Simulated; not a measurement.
# CuTb, a composed functional: a self-consistent calculation at fixed positions

Program: an electronic-structure code (development build), plane waves with its own PAW datasets. The cell is a known structure type with other elements put in, at an estimated volume. It was generated, and needn't be a real material.

## Input

Lengths are in Å, energies in eV and positions fractional. Keys for the starting density, mixing and convergence are left out.

```yaml
crystal:
  lattice:
    - [3.437372, 0.0, 0.0]
    - [0.0, 3.437372, 0.0]
    - [0.0, 0.0, 3.437372]
  atoms:
    - { symbol: Cu, position: [0.5, 0.5, 0.5], spin: 1.0 }
    - { symbol: Tb, position: [0.0, 0.0, 0.0], spin: 6.0 }
kpoints:
  mp_grid: { grid: [5, 5, 5], shift: [0, 0, 0] }
magnetization:
  spin_polarized: true
scf:
  occupations: { method: cold, width: 0.056 }
hamiltonian:
  pseudopotentials: { kind: paw }
  xc: { preset: r2scan0, exx: 0.242 }
basis:
  ecutwfc: 500
```

## Result

- Free energy: -16583.8197 eV per cell, -8291.9098 eV per atom (its zero depends on the PAW datasets)
- Energy extrapolated to zero smearing: -16583.8197 eV per cell
- Valence electrons: 38
- k-points at the start of the run: 10
- Spin: collinear
- Total spin moment of the cell: about 6.1 μB

Electrons near each atom are the smooth valence density's integral over a sphere (radii in Å: Cu 1.40, Tb 1.40). The spheres may overlap, only waves up to 11 Å⁻¹ are summed, and the values aren't ionic charges. The spin moments are the program's own, from other spheres that don't overlap.

| Atom | Electrons | Spin moment, μB |
|---|---|---|
| Cu 1 | 18.63 | -0.03 |
| Tb 2 | 16.65 | 6.06 |

Long-wave Fourier components of the smooth valence density, as its integral over the cell times exp(-iG·r), in electrons:

| h k l | d, Å | Re | Im |
|---|---|---|---|
| 0 0 1 | 3.437 | -2.93 | 0.00 |
| 0 1 0 | 3.437 | -2.93 | 0.00 |
| 1 0 0 | 3.437 | -2.94 | 0.00 |
| 0 1 1 | 2.431 | 22.5 | 0.00 |
| 0 1 -1 | 2.431 | 22.5 | 0.00 |
| 1 0 1 | 2.431 | 22.6 | 0.00 |
| 1 0 -1 | 2.431 | 22.6 | 0.00 |
| 1 1 0 | 2.431 | 22.6 | 0.00 |
| 1 -1 0 | 2.431 | 22.6 | 0.00 |
| 1 1 1 | 1.985 | -3.67 | 0.00 |
| 1 1 -1 | 1.985 | -3.66 | 0.00 |
| 1 -1 1 | 1.985 | -3.66 | 0.00 |
| 1 -1 -1 | 1.985 | -3.64 | 0.00 |
| 0 0 2 | 1.719 | 16.0 | 0.00 |

This state isn't known to be the ground state. A hybrid can settle in a wrong state on a partly filled d or f shell, so these values are doubtful.
